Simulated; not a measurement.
# Mo2GeO8Rb, PBE with spin-orbit coupling: a self-consistent calculation at fixed positions

Program: an electronic-structure code (development build), plane waves with its own PAW datasets. The cell is a known structure type with other elements put in, at an estimated volume. It was generated, and needn't be a real material.

## Input

Lengths are in Å, energies in eV and positions fractional. Keys for the starting density, mixing and convergence are left out.

```yaml
crystal:
  lattice:
    - [5.648909, 0.0, 0.0]
    - [-2.824455, 4.892099, 0.0]
    - [0.0, 0.0, 7.402722]
  atoms:
    - { symbol: Mo, position: [0.3333, 0.6667, 0.24013] }
    - { symbol: Mo, position: [0.6667, 0.3333, 0.75987] }
    - { symbol: Ge, position: [0.0, 0.0, 0.0] }
    - { symbol: O, position: [0.3333, 0.6667, 0.4935] }
    - { symbol: O, position: [0.6667, 0.3333, 0.5065] }
    - { symbol: Rb, position: [0.0, 0.0, 0.5] }
    - { symbol: O, position: [0.151, 0.302, 0.1738] }
    - { symbol: O, position: [0.698, 0.849, 0.1738] }
    - { symbol: O, position: [0.151, 0.849, 0.1738] }
    - { symbol: O, position: [0.302, 0.151, 0.8262] }
    - { symbol: O, position: [0.849, 0.698, 0.8262] }
    - { symbol: O, position: [0.849, 0.151, 0.8262] }
kpoints:
  mp_grid: { grid: [4, 4, 3], shift: [0.0, 0.0, 0.5] }
magnetization:
  noncollinear: true
  spin_orbit: true
scf:
  occupations: { method: fermi_dirac }
hamiltonian:
  pseudopotentials: { kind: paw_fr }
  xc: pbe
basis:
  ecutwfc: 420
```

## Result

- Free energy: -22017.9396 eV per cell, -1834.8283 eV per atom (its zero depends on the PAW datasets)
- Energy extrapolated to zero smearing: -22017.8737 eV per cell
- Valence electrons: 99
- k-points at the start of the run: 17
- Spin: spinor wavefunctions, with every site's spin moment under 0.01 μB

Electrons near each atom are the smooth valence density's integral over a sphere (radii in Å: Mo 1.40, Ge 1.40, O 0.95, Rb 1.40). The spheres may overlap, only waves up to 11 Å⁻¹ are summed, and the values aren't ionic charges.

| Atom | Electrons |
|---|---|
| Mo 1 | 13.53 |
| Mo 2 | 13.53 |
| Ge 3 | 13.70 |
| O 4 | 5.54 |
| O 5 | 5.54 |
| Rb 6 | 7.52 |
| O 7 | 5.71 |
| O 8 | 5.71 |
| O 9 | 5.71 |
| O 10 | 5.71 |
| O 11 | 5.71 |
| O 12 | 5.71 |

Long-wave Fourier components of the smooth valence density, as its integral over the cell times exp(-iG·r), in electrons:

| h k l | d, Å | Re | Im |
|---|---|---|---|
| 0 0 1 | 7.403 | 10.9 | 0.00 |
| 1 -1 0 | 4.892 | 11.2 | 0.00 |
| 1 0 0 | 4.892 | 11.2 | 0.00 |
| 0 1 0 | 4.892 | 11.2 | 0.00 |
| 1 -1 1 | 4.081 | 36.9 | 0.00 |
| 1 -1 -1 | 4.081 | -9.33 | 0.00 |
| 1 0 1 | 4.081 | -9.35 | 0.00 |
| 1 0 -1 | 4.081 | 36.9 | 0.00 |
| 0 1 1 | 4.081 | 36.9 | 0.00 |
| 0 1 -1 | 4.081 | -9.35 | 0.00 |
| 0 0 2 | 3.701 | -9.39 | 0.00 |
| 1 -1 2 | 2.952 | 17.9 | 0.00 |
| 1 -1 -2 | 2.952 | 6.27 | 0.00 |
| 0 1 2 | 2.952 | 17.9 | 0.00 |

This state isn't known to be the ground state.
